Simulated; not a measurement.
# Zn13FeCd, r2SCAN: a self-consistent calculation at fixed positions

Program: an electronic-structure code (development build), plane waves with its own PAW datasets. The cell is a crystal's, with a point defect. It was generated, and needn't be a real material.

## Input

Lengths are in Å, energies in eV and positions fractional. Keys for the starting density, mixing and convergence are left out.

```yaml
crystal:
  lattice:
    - [3.752671, 3.687871, 4.085888]
    - [3.811498, -3.874171, 4.208382]
    - [3.267492, 0.041299, -4.215404]
  atoms:
    - { symbol: Zn, position: [0.012733, 0.998185, 0.005847] }
    - { symbol: Fe, position: [0.982225, 0.979655, 0.518986] }
    - { symbol: Zn, position: [0.595847, 0.612162, 0.939163] }
    - { symbol: Zn, position: [0.373426, 0.378047, 0.079424] }
    - { symbol: Zn, position: [0.205512, 0.237623, 0.379394] }
    - { symbol: Zn, position: [0.789258, 0.759198, 0.645004] }
    - { symbol: Zn, position: [0.35374, 0.796226, 0.322934] }
    - { symbol: Zn, position: [0.224308, 0.619688, 0.672753] }
    - { symbol: Zn, position: [0.598033, 0.230717, 0.679143] }
    - { symbol: Zn, position: [0.779041, 0.38194, 0.26177] }
    - { symbol: Zn, position: [0.363856, 0.023104, 0.82817] }
    - { symbol: Zn, position: [0.009414, 0.655389, 0.204668] }
    - { symbol: Zn, position: [0.652421, 0.008039, 0.208931] }
    - { symbol: Zn, position: [0.979527, 0.383058, 0.789516] }
    - { symbol: Cd, position: [0.546286, 0.502179, 0.52435] }
kpoints:
  mp_grid: { grid: [3, 3, 4], shift: [0.5, 0.5, 0.0] }
magnetization:
  spin_polarized: false
scf:
  occupations: { method: fermi_dirac }
  lower_state_search: "off"
hamiltonian:
  pseudopotentials: { kind: paw }
  xc: r2scan
basis:
  ecutwfc: 500
```

## Result

- Free energy: -55980.2621 eV per cell, -3732.0175 eV per atom (its zero depends on the PAW datasets)
- Energy extrapolated to zero smearing: -55980.1805 eV per cell
- Valence electrons: 192
- k-points at the start of the run: 19
- Spin: not polarised

Electrons near each atom are the smooth valence density's integral over a sphere (radii in Å: Zn 1.40, Fe 1.40, Cd 1.40). The spheres may overlap, only waves up to 11 Å⁻¹ are summed, and the values aren't ionic charges.

| Atom | Electrons |
|---|---|
| Zn 1 | 11.26 |
| Fe 2 | 15.66 |
| Zn 3 | 11.68 |
| Zn 4 | 11.44 |
| Zn 5 | 11.21 |
| Zn 6 | 11.29 |
| Zn 7 | 11.49 |
| Zn 8 | 11.59 |
| Zn 9 | 11.83 |
| Zn 10 | 11.81 |
| Zn 11 | 11.21 |
| Zn 12 | 11.32 |
| Zn 13 | 11.27 |
| Zn 14 | 11.24 |
| Cd 15 | 19.99 |

Long-wave Fourier components of the smooth valence density, as its integral over the cell times exp(-iG·r), in electrons:

| h k l | d, Å | Re | Im |
|---|---|---|---|
| 0 1 0 | 6.333 | -11.2 | 1.08 |
| 1 0 0 | 6.150 | -6.13 | 3.44 |
| 1 1 0 | 5.528 | 20.9 | 1.00 |
| 0 0 1 | 5.255 | -17.5 | 2.01 |
| 0 1 -1 | 4.274 | 5.02 | 0.45 |
| 1 1 -1 | 4.182 | -21.1 | -1.52 |
| 1 0 -1 | 4.178 | 2.37 | -0.01 |
| 0 1 1 | 3.848 | 3.38 | -7.25 |
| 1 0 1 | 3.834 | -1.16 | -6.30 |
| 1 -1 0 | 3.779 | 19.8 | -10.1 |
| 1 1 1 | 3.520 | -15.0 | -3.07 |
| 1 2 0 | 3.354 | -6.87 | 13.7 |
| 2 1 0 | 3.272 | -5.12 | 9.50 |
| 0 2 0 | 3.167 | 18.8 | 2.51 |

This state isn't known to be the ground state.
